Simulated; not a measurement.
# Eu4Ni12S4, PBE: a self-consistent calculation at fixed positions

Program: an electronic-structure code (development build), plane waves with its own PAW datasets. The cell is a slab in vacuum. It was generated, and needn't be a real material.

## Input

Lengths are in Å, energies in eV and positions fractional. Keys for the starting density, mixing and convergence are left out.

```yaml
crystal:
  lattice:
    - [6.293951, 0.0, 0.0]
    - [-0.12041, -4.227613, 0.0]
    - [0.0, 0.0, 23.584123]
  atoms:
    - { symbol: Eu, position: [0.880254, 0.012953, 0.027719] }
    - { symbol: Eu, position: [0.361573, 0.005493, 0.156332] }
    - { symbol: Eu, position: [0.84835, 0.047088, 0.274055] }
    - { symbol: Eu, position: [0.34259, 0.030074, 0.399672] }
    - { symbol: Ni, position: [0.612879, 0.514553, 0.092321] }
    - { symbol: Ni, position: [0.117418, 0.548427, 0.214697] }
    - { symbol: Ni, position: [0.620354, 0.545894, 0.335857] }
    - { symbol: Ni, position: [0.096968, 0.540979, 0.457997] }
    - { symbol: Ni, position: [0.126151, 0.525772, 0.092192] }
    - { symbol: Ni, position: [0.618082, 0.516882, 0.214074] }
    - { symbol: Ni, position: [0.111141, 0.533728, 0.335359] }
    - { symbol: Ni, position: [0.593031, 0.543888, 0.457604] }
    - { symbol: Ni, position: [0.370125, 0.028491, 0.032845] }
    - { symbol: Ni, position: [0.870341, 0.026641, 0.152824] }
    - { symbol: Ni, position: [0.355858, 0.048473, 0.276724] }
    - { symbol: Ni, position: [0.85774, 0.041656, 0.396395] }
    - { symbol: S, position: [0.376734, 0.487038, 0.027822] }
    - { symbol: S, position: [0.864503, 0.531696, 0.155611] }
    - { symbol: S, position: [0.350213, 0.535054, 0.272833] }
    - { symbol: S, position: [0.847323, 0.559262, 0.396258] }
kpoints:
  mp_grid: { grid: [3, 4, 1], shift: [0.5, 0.0, 0.0] }
magnetization:
  spin_polarized: false
scf:
  occupations: { method: fermi_dirac }
  lower_state_search: "off"
hamiltonian:
  pseudopotentials: { kind: paw }
  xc: pbe
basis:
  ecutwfc: 420
```

## Result

- Free energy: -108726.7751 eV per cell, -5436.3388 eV per atom (its zero depends on the PAW datasets)
- Energy extrapolated to zero smearing: -108724.8865 eV per cell
- Valence electrons: 308
- k-points at the start of the run: 7
- Spin: not polarised

Electrons near each atom are the smooth valence density's integral over a sphere (radii in Å: Eu 1.40, Ni 1.38, S 1.32). The spheres may overlap, only waves up to 11 Å⁻¹ are summed, and the values aren't ionic charges.

| Atom | Electrons |
|---|---|
| Eu 1 | 14.73 |
| Eu 2 | 14.82 |
| Eu 3 | 14.79 |
| Eu 4 | 14.74 |
| Ni 5 | 17.88 |
| Ni 6 | 18.16 |
| Ni 7 | 17.97 |
| Ni 8 | 17.41 |
| Ni 9 | 17.78 |
| Ni 10 | 18.00 |
| Ni 11 | 17.90 |
| Ni 12 | 17.40 |
| Ni 13 | 17.98 |
| Ni 14 | 17.99 |
| Ni 15 | 18.01 |
| Ni 16 | 17.92 |
| S 17 | 5.88 |
| S 18 | 6.18 |
| S 19 | 6.25 |
| S 20 | 6.25 |

Long-wave Fourier components of the smooth valence density, as its integral over the cell times exp(-iG·r), in electrons:

| h k l | d, Å | Re | Im |
|---|---|---|---|
| 0 0 1 | 23.584 | 8.85 | -200 |
| 0 0 2 | 11.792 | -8.12 | -0.05 |
| 0 0 3 | 7.861 | 8.60 | -63.7 |
| 1 0 0 | 6.291 | 0.76 | -2.15 |
| 1 0 1 | 6.079 | -4.94 | -8.41 |
| 1 0 -1 | 6.079 | -5.95 | -4.66 |
| 0 0 4 | 5.896 | -5.48 | 0.43 |
| 1 0 2 | 5.551 | -3.32 | -0.09 |
| 1 0 -2 | 5.551 | 1.23 | -3.57 |
| 1 0 3 | 4.912 | -1.56 | -14.6 |
| 1 0 -3 | 4.912 | -13.5 | -2.03 |
| 0 0 5 | 4.717 | 9.66 | -39.0 |
| 1 0 4 | 4.302 | -27.3 | -4.69 |
| 1 0 -4 | 4.302 | -2.00 | -28.1 |

This state isn't known to be the ground state.
